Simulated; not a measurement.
# N2Mn2Rh6, r2SCAN: a self-consistent calculation at fixed positions

Program: an electronic-structure code (development build), plane waves with its own PAW datasets. The cell is a known structure type with other elements put in, then strained and with its atoms displaced. It was generated, and needn't be a real material.

## Input

Lengths are in Å, energies in eV and positions fractional. Keys for the starting density, mixing and convergence are left out.

```yaml
crystal:
  lattice:
    - [-0.00233, 5.257591, -0.001029]
    - [5.259692, -0.00233, -0.003355]
    - [2.631205, 2.628404, -3.956787]
  atoms:
    - { symbol: "N", position: [0.026122, 0.024719, 0.961458] }
    - { symbol: "N", position: [0.486095, 0.490016, 0.042542] }
    - { symbol: Mn, position: [0.735095, 0.269918, 0.474441] }
    - { symbol: Mn, position: [0.24389, 0.775391, 0.507337] }
    - { symbol: Rh, position: [0.679547, 0.165268, 0.038765] }
    - { symbol: Rh, position: [0.187637, 0.302055, 0.01137] }
    - { symbol: Rh, position: [0.320803, 0.817161, 0.002024] }
    - { symbol: Rh, position: [0.802117, 0.672689, 0.013204] }
    - { symbol: Rh, position: [0.254763, 0.252785, 0.505894] }
    - { symbol: Rh, position: [0.736817, 0.729852, 0.490633] }
kpoints:
  mp_grid: { grid: [4, 4, 5], shift: [0.5, 0.5, 0.5] }
magnetization:
  spin_polarized: false
scf:
  occupations: { method: fermi_dirac, width: 0.0696 }
  lower_state_search: "off"
hamiltonian:
  pseudopotentials: { kind: paw }
  xc: r2scan
basis:
  ecutwfc: 500
```

## Result

- Free energy: -47060.5312 eV per cell, -4706.0531 eV per atom (its zero depends on the PAW datasets)
- Energy extrapolated to zero smearing: -47060.4099 eV per cell
- Valence electrons: 142
- k-points at the start of the run: 40
- Spin: not polarised

Electrons near each atom are the smooth valence density's integral over a sphere (radii in Å: N 1.02, Mn 1.40, Rh 1.40). The spheres may overlap, only waves up to 11 Å⁻¹ are summed, and the values aren't ionic charges.

| Atom | Electrons |
|---|---|
| N 1 | 5.59 |
| N 2 | 5.58 |
| Mn 3 | 15.17 |
| Mn 4 | 15.09 |
| Rh 5 | 17.12 |
| Rh 6 | 17.11 |
| Rh 7 | 17.12 |
| Rh 8 | 17.33 |
| Rh 9 | 17.46 |
| Rh 10 | 16.68 |

Long-wave Fourier components of the smooth valence density, as its integral over the cell times exp(-iG·r), in electrons:

| h k l | d, Å | Re | Im |
|---|---|---|---|
| 0 1 1 | 4.382 | -0.68 | 0.89 |
| 1 0 1 | 4.379 | 7.12 | 2.21 |
| 1 0 0 | 4.378 | -4.37 | -0.79 |
| 0 1 0 | 4.377 | 0.18 | -1.21 |
| 0 0 1 | 3.955 | 8.81 | -7.01 |
| 1 -1 0 | 3.720 | 2.52 | -4.92 |
| 1 1 1 | 3.717 | 1.04 | -0.17 |
| 1 -1 -1 | 2.710 | 0.09 | 2.86 |
| 1 1 2 | 2.710 | 0.78 | -4.09 |
| 1 -1 1 | 2.709 | -0.26 | 7.29 |
| 1 1 0 | 2.707 | -1.77 | -5.16 |
| 0 2 1 | 2.630 | 17.0 | -3.50 |
| 2 0 1 | 2.629 | 15.3 | 6.16 |
| 0 1 2 | 2.358 | -1.23 | 1.39 |

This state isn't known to be the ground state.
